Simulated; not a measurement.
# Cu2K2O4, r2SCAN +U: a self-consistent calculation at fixed positions

Program: an electronic-structure code (development build), plane waves with its own PAW datasets. The cell matches entry 1530993 of the Crystallography Open Database, at 0.992 times its volume per atom.

## Input

Lengths are in Å, energies in eV and positions fractional. Keys for the starting density, mixing and convergence are left out.

```yaml
crystal:
  lattice:
    - [2.18171739, 5.83403697, 0.0]
    - [2.18171739, -5.83403697, 0.0]
    - [0.0, 0.0, -5.40268027]
  atoms:
    - { symbol: Cu, position: [0.0059, 0.9941, 0.75] }
    - { symbol: Cu, position: [0.9941, 0.0059, 0.25] }
    - { symbol: K, position: [0.3005, 0.6995, 0.75] }
    - { symbol: K, position: [0.6995, 0.3005, 0.25] }
    - { symbol: O, position: [0.1049, 0.8951, 0.0] }
    - { symbol: O, position: [0.8951, 0.1049, 0.5] }
    - { symbol: O, position: [0.8951, 0.1049, 0.0] }
    - { symbol: O, position: [0.1049, 0.8951, 0.5] }
kpoints:
  mp_grid: { grid: [5, 5, 4], shift: [0.0, 0.0, 0.0] }
magnetization:
  spin_polarized: false
scf:
  occupations: { method: fermi_dirac, width: 0.133 }
hamiltonian:
  pseudopotentials: { kind: paw }
  xc: r2scan
  hubbard: { projectors: atomic, sites: [{ species: Cu, l: d, u_eff: 6.28 }] }
basis:
  ecutwfc: 500
```

## Result

- Free energy: -18617.7276 eV per cell, -2327.2159 eV per atom (its zero depends on the PAW datasets)
- Energy extrapolated to zero smearing: -18617.7242 eV per cell
- Valence electrons: 80
- k-points at the start of the run: 27
- Spin: not polarised

Electrons near each atom are the smooth valence density's integral over a sphere (radii in Å: Cu 1.40, K 1.40, O 0.95). The spheres may overlap, only waves up to 11 Å⁻¹ are summed, and the values aren't ionic charges.

| Atom | Electrons |
|---|---|
| Cu 1 | 19.99 |
| Cu 2 | 19.99 |
| K 3 | 7.86 |
| K 4 | 7.86 |
| O 5 | 5.65 |
| O 6 | 5.65 |
| O 7 | 5.65 |
| O 8 | 5.65 |

Eigenvalues of the Hubbard occupation matrices (for one spin):

- Cu 1 3d: 0.76 0.99 0.99 1.00 1.00
- Cu 2 3d: 0.76 0.99 0.99 1.00 1.00

Long-wave Fourier components of the smooth valence density, as its integral over the cell times exp(-iG·r), in electrons:

| h k l | d, Å | Re | Im |
|---|---|---|---|
| 1 -1 0 | 5.834 | 28.4 | 0.00 |
| 0 1 0 | 4.087 | 44.7 | 0.00 |
| 1 0 0 | 4.087 | 44.7 | 0.00 |
| 1 -1 1 | 3.964 | -5.03 | 0.00 |
| 1 -1 -1 | 3.964 | 5.03 | 0.00 |
| 0 1 1 | 3.259 | -11.5 | 0.00 |
| 0 1 -1 | 3.259 | 11.5 | 0.00 |
| 1 0 1 | 3.259 | 11.5 | 0.00 |
| 1 0 -1 | 3.259 | -11.5 | 0.00 |
| 2 -2 0 | 2.917 | 15.4 | 0.00 |
| 1 -2 0 | 2.903 | 29.2 | 0.00 |
| 2 -1 0 | 2.903 | 29.2 | 0.00 |
| 0 0 2 | 2.701 | -19.7 | 0.00 |
| 2 -2 1 | 2.567 | 12.2 | 0.00 |

This state isn't known to be the ground state.
